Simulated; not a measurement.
# Pt3Mg3Nd3Ti4Si4, PBE: a self-consistent calculation at fixed positions

Program: an electronic-structure code (development build), plane waves with its own PAW datasets. The cell is a stack of two films. It was generated, and needn't be a real material.

## Input

Lengths are in Å, energies in eV and positions fractional. Keys for the starting density, mixing and convergence are left out.

```yaml
crystal:
  lattice:
    - [6.937779, -0.027161, -0.010131]
    - [0.015024, -3.847784, -0.011109]
    - [-0.018543, 0.036757, 12.748036]
  atoms:
    - { symbol: Pt, position: [0.408348, 0.468948, 0.455945] }
    - { symbol: Pt, position: [0.895005, 0.457805, 0.262411] }
    - { symbol: Mg, position: [0.636705, 0.476009, 0.067923] }
    - { symbol: Mg, position: [0.777956, 0.464438, 0.511455] }
    - { symbol: Mg, position: [0.283048, 0.480309, 0.205128] }
    - { symbol: Pt, position: [0.39883, 0.972798, 0.07378] }
    - { symbol: Nd, position: [0.983902, 0.973486, 0.072161] }
    - { symbol: Nd, position: [0.615217, 0.967878, 0.30896] }
    - { symbol: Nd, position: [0.104806, 0.97061, 0.411634] }
    - { symbol: Ti, position: [0.431901, 0.771474, 0.857253] }
    - { symbol: Ti, position: [0.426114, 0.283902, 0.689525] }
    - { symbol: Si, position: [0.708031, 0.781437, 0.739736] }
    - { symbol: Si, position: [0.171619, 0.758866, 0.735237] }
    - { symbol: Si, position: [0.218474, 0.282856, 0.887748] }
    - { symbol: Si, position: [0.649236, 0.275304, 0.882108] }
    - { symbol: Ti, position: [0.947776, 0.276959, 0.69389] }
    - { symbol: Ti, position: [0.940431, 0.76939, 0.858487] }
kpoints:
  mp_grid: { grid: [3, 5, 2], shift: [0.0, 0.0, 0.0] }
magnetization:
  spin_polarized: false
scf:
  occupations: { method: fermi_dirac }
  lower_state_search: "off"
hamiltonian:
  pseudopotentials: { kind: paw }
  xc: pbe
basis:
  ecutwfc: 420
```

## Result

- Free energy: -77875.6198 eV per cell, -4580.9188 eV per atom (its zero depends on the PAW datasets)
- Energy extrapolated to zero smearing: -77874.5905 eV per cell
- Valence electrons: 190
- k-points at the start of the run: 16
- Spin: not polarised

Electrons near each atom are the smooth valence density's integral over a sphere (radii in Å: Pt 1.40, Mg 1.40, Nd 1.40, Ti 1.40, Si 1.40). The spheres may overlap, only waves up to 11 Å⁻¹ are summed, and the values aren't ionic charges.

| Atom | Electrons |
|---|---|
| Pt 1 | 16.94 |
| Pt 2 | 17.03 |
| Mg 3 | 9.31 |
| Mg 4 | 9.01 |
| Mg 5 | 9.11 |
| Pt 6 | 17.07 |
| Nd 7 | 11.63 |
| Nd 8 | 11.63 |
| Nd 9 | 11.56 |
| Ti 10 | 11.50 |
| Ti 11 | 10.74 |
| Si 12 | 3.76 |
| Si 13 | 3.85 |
| Si 14 | 3.44 |
| Si 15 | 3.49 |
| Ti 16 | 10.99 |
| Ti 17 | 11.42 |

Long-wave Fourier components of the smooth valence density, as its integral over the cell times exp(-iG·r), in electrons:

| h k l | d, Å | Re | Im |
|---|---|---|---|
| 0 0 1 | 12.748 | 6.43 | -15.7 |
| 1 0 0 | 6.938 | -7.71 | -1.96 |
| 0 0 2 | 6.374 | -7.20 | 5.81 |
| 1 0 -1 | 6.101 | -4.46 | -1.89 |
| 1 0 1 | 6.086 | 0.21 | -1.83 |
| 1 0 -2 | 4.700 | -14.8 | -10.9 |
| 1 0 2 | 4.687 | -16.7 | -4.80 |
| 0 0 3 | 4.249 | -5.96 | -26.1 |
| 0 1 0 | 3.848 | -12.2 | -2.52 |
| 0 1 -1 | 3.689 | 22.8 | 14.4 |
| 0 1 1 | 3.678 | 21.9 | 21.6 |
| 1 0 -3 | 3.628 | 20.9 | -4.66 |
| 1 0 3 | 3.619 | -13.6 | 22.3 |
| 2 0 0 | 3.469 | 25.5 | 38.5 |

This state isn't known to be the ground state.
